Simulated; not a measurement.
# Li3Se8Ga4, PBE: a self-consistent calculation at fixed positions

Program: an electronic-structure code (development build), plane waves with its own PAW datasets. The cell is a crystal's, with a point defect. It was generated, and needn't be a real material.

## Input

Lengths are in Å, energies in eV and positions fractional. Keys for the starting density, mixing and convergence are left out.

```yaml
crystal:
  lattice:
    - [6.74043, 0.07623, 0.053721]
    - [0.091906, 8.257708, 0.184143]
    - [0.051386, 0.146094, 6.597841]
  atoms:
    - { symbol: Li, position: [0.399, 0.877912, 0.112769] }
    - { symbol: Li, position: [0.08486, 0.378193, 0.611814] }
    - { symbol: Li, position: [0.911442, 0.625429, 0.111845] }
    - { symbol: Se, position: [0.905276, 0.632635, 0.502398] }
    - { symbol: Se, position: [0.092384, 0.368081, 0.010499] }
    - { symbol: Se, position: [0.598669, 0.139669, 0.00419] }
    - { symbol: Se, position: [0.410072, 0.866562, 0.500028] }
    - { symbol: Se, position: [0.081535, 0.885445, 0.984263] }
    - { symbol: Se, position: [0.942712, 0.122454, 0.493437] }
    - { symbol: Se, position: [0.431041, 0.378733, 0.486968] }
    - { symbol: Se, position: [0.57381, 0.610852, 0.996479] }
    - { symbol: Ga, position: [0.066274, 0.876053, 0.62315] }
    - { symbol: Ga, position: [0.927176, 0.130218, 0.128545] }
    - { symbol: Ga, position: [0.421344, 0.376977, 0.123367] }
    - { symbol: Ga, position: [0.572281, 0.626613, 0.62641] }
kpoints:
  mp_grid: { grid: [3, 2, 3], shift: [0.0, 0.0, 0.0] }
magnetization:
  spin_polarized: false
scf:
  occupations: { method: fermi_dirac }
  lower_state_search: "off"
hamiltonian:
  pseudopotentials: { kind: paw }
  xc: pbe
basis:
  ecutwfc: 420
```

## Result

- Free energy: -59509.8930 eV per cell, -3967.3262 eV per atom (its zero depends on the PAW datasets)
- Energy extrapolated to zero smearing: -59509.7887 eV per cell
- Valence electrons: 189
- k-points at the start of the run: 10
- Spin: not polarised

Electrons near each atom are the smooth valence density's integral over a sphere (radii in Å: Li 1.40, Se 1.40, Ga 1.40). The spheres may overlap, only waves up to 11 Å⁻¹ are summed, and the values aren't ionic charges.

| Atom | Electrons |
|---|---|
| Li 1 | 2.86 |
| Li 2 | 2.84 |
| Li 3 | 2.84 |
| Se 4 | 15.11 |
| Se 5 | 15.15 |
| Se 6 | 15.02 |
| Se 7 | 15.04 |
| Se 8 | 15.14 |
| Se 9 | 15.08 |
| Se 10 | 15.01 |
| Se 11 | 15.15 |
| Ga 12 | 12.19 |
| Ga 13 | 12.16 |
| Ga 14 | 12.27 |
| Ga 15 | 12.15 |

Long-wave Fourier components of the smooth valence density, as its integral over the cell times exp(-iG·r), in electrons:

| h k l | d, Å | Re | Im |
|---|---|---|---|
| 0 1 0 | 8.250 | -3.04 | 0.12 |
| 1 0 0 | 6.739 | 2.82 | -2.23 |
| 0 0 1 | 6.592 | 1.75 | -2.94 |
| 1 1 0 | 5.276 | 29.4 | -4.71 |
| 0 1 1 | 5.265 | -22.6 | -22.5 |
| 1 -1 0 | 5.164 | 31.1 | -0.44 |
| 0 1 -1 | 5.043 | 22.4 | -23.0 |
| 1 0 1 | 4.748 | -1.98 | 2.61 |
| 1 0 -1 | 4.677 | -2.04 | -1.22 |
| 1 1 1 | 4.202 | 10.8 | 12.6 |
| 0 2 0 | 4.125 | -1.44 | 2.36 |
| 1 -1 -1 | 4.097 | -12.2 | 6.59 |
| 1 1 -1 | 4.041 | -6.96 | 9.84 |
| 1 -1 1 | 4.034 | 6.12 | 9.90 |

This state isn't known to be the ground state.
